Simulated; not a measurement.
# Hg4Cl4, PBE: a self-consistent calculation at fixed positions

Program: an electronic-structure code (development build), plane waves with its own PAW datasets. The cell is strained, with displaced atoms. It was generated, and needn't be a real material.

## Input

Lengths are in Å, energies in eV and positions fractional. Keys for the starting density, mixing and convergence are left out.

```yaml
crystal:
  lattice:
    - [-2.24335, 2.256822, 5.464244]
    - [4.504774, 0.00057, 0.007184]
    - [2.24449, 6.706204, -5.437399]
  atoms:
    - { symbol: Hg, position: [0.172196, 0.076547, 0.927691] }
    - { symbol: Hg, position: [0.698275, 0.130339, 0.45965] }
    - { symbol: Hg, position: [0.337643, 0.915833, 0.533553] }
    - { symbol: Hg, position: [0.847824, 0.88379, 0.073013] }
    - { symbol: Cl, position: [0.005329, 0.380864, 0.301655] }
    - { symbol: Cl, position: [0.533404, 0.36392, 0.843006] }
    - { symbol: Cl, position: [0.452645, 0.624877, 0.154565] }
    - { symbol: Cl, position: [0.992373, 0.697501, 0.672581] }
kpoints:
  mp_grid: { grid: [3, 4, 2], shift: [0.0, 0.5, 0.5] }
magnetization:
  spin_polarized: false
scf:
  occupations: { method: fermi_dirac }
  lower_state_search: "off"
hamiltonian:
  pseudopotentials: { kind: paw }
  xc: pbe
basis:
  ecutwfc: 420
```

## Result

- Free energy: -59575.4078 eV per cell, -7446.9260 eV per atom (its zero depends on the PAW datasets)
- Energy extrapolated to zero smearing: -59575.4077 eV per cell
- Valence electrons: 108
- k-points at the start of the run: 12
- Spin: not polarised

Electrons near each atom are the smooth valence density's integral over a sphere (radii in Å: Hg 1.40, Cl 1.28). The spheres may overlap, only waves up to 11 Å⁻¹ are summed, and the values aren't ionic charges.

| Atom | Electrons |
|---|---|
| Hg 1 | 18.53 |
| Hg 2 | 18.58 |
| Hg 3 | 18.56 |
| Hg 4 | 18.50 |
| Cl 5 | 6.15 |
| Cl 6 | 6.18 |
| Cl 7 | 6.15 |
| Cl 8 | 6.14 |

Long-wave Fourier components of the smooth valence density, as the integral over the cell of the density times exp(-iG·r), in electrons:

| h k l | d, Å | Re | Im |
|---|---|---|---|
| 0 0 1 | 8.275 | -0.56 | -1.20 |
| 1 0 0 | 5.668 | 3.75 | 0.10 |
| 1 0 -1 | 5.461 | 2.45 | -1.00 |
| 0 1 0 | 4.169 | 37.0 | 0.72 |
| 1 -1 -1 | 4.160 | 33.0 | -4.36 |
| 1 0 1 | 4.155 | 33.4 | -4.16 |
| 0 0 2 | 4.137 | 35.8 | -0.06 |
| 0 1 1 | 3.963 | -0.46 | 7.91 |
| 1 -1 0 | 3.958 | 0.03 | -7.13 |
| 1 0 -2 | 3.918 | -10.7 | 1.71 |
| 0 1 -1 | 3.523 | -3.98 | 1.67 |
| 1 -1 -2 | 3.515 | -10.4 | -0.24 |
| 0 1 2 | 3.178 | 64.6 | 0.09 |
| 1 -1 1 | 3.177 | 65.7 | -0.96 |

This state isn't known to be the ground state.
